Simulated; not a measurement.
# Sb2K4Be, HSE06: a self-consistent calculation at fixed positions

Program: an electronic-structure code (development build), plane waves with its own PAW datasets. The cell is a known structure type with other elements put in, then strained and with its atoms displaced. It was generated, and needn't be a real material.

## Input

Lengths are in Å, energies in eV and positions fractional. Keys for the starting density, mixing and convergence are left out.

```yaml
crystal:
  lattice:
    - [5.76732, -0.070737, -0.016794]
    - [-2.944919, 5.177415, 0.008837]
    - [0.015663, -3.427266, 8.938633]
  atoms:
    - { symbol: Sb, position: [0.077509, 0.168873, 0.23754] }
    - { symbol: Sb, position: [0.928822, 0.857573, 0.766173] }
    - { symbol: K, position: [0.373758, 0.760926, 0.123398] }
    - { symbol: K, position: [0.618112, 0.240478, 0.870024] }
    - { symbol: K, position: [0.195655, 0.415869, 0.627406] }
    - { symbol: K, position: [0.770824, 0.562449, 0.368447] }
    - { symbol: Be, position: [0.007672, 0.012937, 0.001049] }
kpoints:
  mp_grid: { grid: [2, 3, 1], shift: [0, 0, 0] }
magnetization:
  spin_polarized: false
scf:
  occupations: { method: fermi_dirac, width: 0.0353 }
hamiltonian:
  pseudopotentials: { kind: paw }
  xc: hse06
basis:
  ecutwfc: 420
```

## Result

The hybrid ran on the mesh above. Its free energy and density were then corrected to a 4×4×2 mesh, by adding the change that a PBE run showed between the two meshes.

- Free energy: -19227.5497 eV per cell, -2746.7928 eV per atom (its zero depends on the PAW datasets)
- Valence electrons: 68
- k-points at the start of the run: 4
- Spin: not polarised

Electrons near each atom are the smooth valence density's integral over a sphere (radii in Å: Sb 1.40, K 1.40, Be 1.31). The spheres may overlap, only waves up to 11 Å⁻¹ are summed, and the values aren't ionic charges.

| Atom | Electrons |
|---|---|
| Sb 1 | 13.31 |
| Sb 2 | 13.32 |
| K 3 | 7.84 |
| K 4 | 7.84 |
| K 5 | 7.83 |
| K 6 | 7.83 |
| Be 7 | 2.21 |

Long-wave Fourier components of the smooth valence density, as its integral over the cell times exp(-iG·r), in electrons:

| h k l | d, Å | Re | Im |
|---|---|---|---|
| 0 0 1 | 8.939 | 4.51 | 0.04 |
| 0 1 -1 | 5.049 | 17.8 | -1.20 |
| 1 -1 0 | 4.998 | 15.7 | 1.22 |
| 1 0 0 | 4.890 | 16.5 | -0.42 |
| 0 1 0 | 4.800 | 3.42 | -2.04 |
| 1 -1 1 | 4.744 | 2.68 | 0.13 |
| 1 0 -1 | 4.674 | 2.12 | -1.22 |
| 0 0 2 | 4.469 | -23.2 | 0.50 |
| 0 1 -2 | 4.079 | -14.3 | 1.31 |
| 1 -1 -1 | 4.060 | -13.7 | -0.59 |
| 1 0 1 | 3.987 | -12.8 | 0.44 |
| 0 1 1 | 3.711 | 4.77 | 2.51 |
| 1 -1 2 | 3.680 | 4.24 | 0.68 |
| 1 0 -2 | 3.658 | 3.87 | 0.67 |

This state isn't known to be the ground state.
